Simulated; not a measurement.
# S2Nb, a composed functional: a self-consistent calculation at fixed positions

Program: an electronic-structure code (development build), plane waves with its own PAW datasets. The cell matches entry 1520919 of the Crystallography Open Database, at 1.010 times its volume per atom.

## Input

Lengths are in Å, energies in eV and positions fractional. Keys for the starting density, mixing and convergence are left out.

```yaml
crystal:
  lattice:
    - [3.335686, 0.0, 0.0]
    - [1.667843, -2.902106, 0.0]
    - [0.0, 0.0, -14.86173]
  atoms:
    - { symbol: S, position: [0.253, 0.494, 0.60526] }
    - { symbol: S, position: [0.253, 0.494, 0.39474] }
    - { symbol: Nb, position: [0.9202, 0.1596, 0.5], spin: 1.0 }
kpoints:
  mp_grid: { grid: [6, 6, 2], shift: [0, 0, 0] }
magnetization:
  spin_polarized: true
scf:
  occupations: { method: fermi_dirac, width: 0.0781 }
hamiltonian:
  pseudopotentials: { kind: paw }
  xc: { exchange: pbesol, correlation: pbesol, exx: { coeff: 0.178 } }
basis:
  ecutwfc: 420
```

## Result

- Free energy: -6289.3037 eV per cell, -2096.4346 eV per atom (its zero depends on the PAW datasets)
- Energy extrapolated to zero smearing: -6289.3000 eV per cell
- Valence electrons: 25
- k-points at the start of the run: 26
- Spin: collinear
- Total spin moment of the cell: about 0.5 μB

Electrons near each atom are the smooth valence density's integral over a sphere (radii in Å: S 1.32, Nb 1.40). The spheres may overlap, only waves up to 11 Å⁻¹ are summed, and the values aren't ionic charges. The spin moments are the program's own, from other spheres that don't overlap.

| Atom | Electrons | Spin moment, μB |
|---|---|---|
| S 1 | 5.41 | 0.01 |
| S 2 | 5.41 | 0.01 |
| Nb 3 | 11.41 | 0.28 |

Long-wave Fourier components of the smooth valence density, as the integral over the cell of the density times exp(-iG·r), in electrons:

| h k l | d, Å | Re | Im |
|---|---|---|---|
| 0 0 1 | 14.862 | -21.7 | 0.00 |
| 0 0 2 | 7.431 | 14.0 | 0.00 |
| 0 0 3 | 4.954 | -6.33 | 0.00 |
| 0 0 4 | 3.715 | 2.12 | 0.00 |
| 0 0 5 | 2.972 | -1.56 | 0.00 |
| 0 1 0 | 2.902 | -1.48 | -5.64 |
| 1 0 0 | 2.892 | 5.55 | -1.83 |
| 1 1 0 | 2.892 | 5.55 | 1.83 |
| 0 1 1 | 2.848 | 0.39 | 5.47 |
| 0 1 -1 | 2.848 | 0.39 | 5.47 |
| 1 0 1 | 2.839 | -5.45 | 0.74 |
| 1 0 -1 | 2.839 | -5.45 | 0.74 |
| 1 1 1 | 2.839 | -5.45 | -0.74 |
| 1 1 -1 | 2.839 | -5.45 | -0.74 |

This state isn't known to be the ground state.
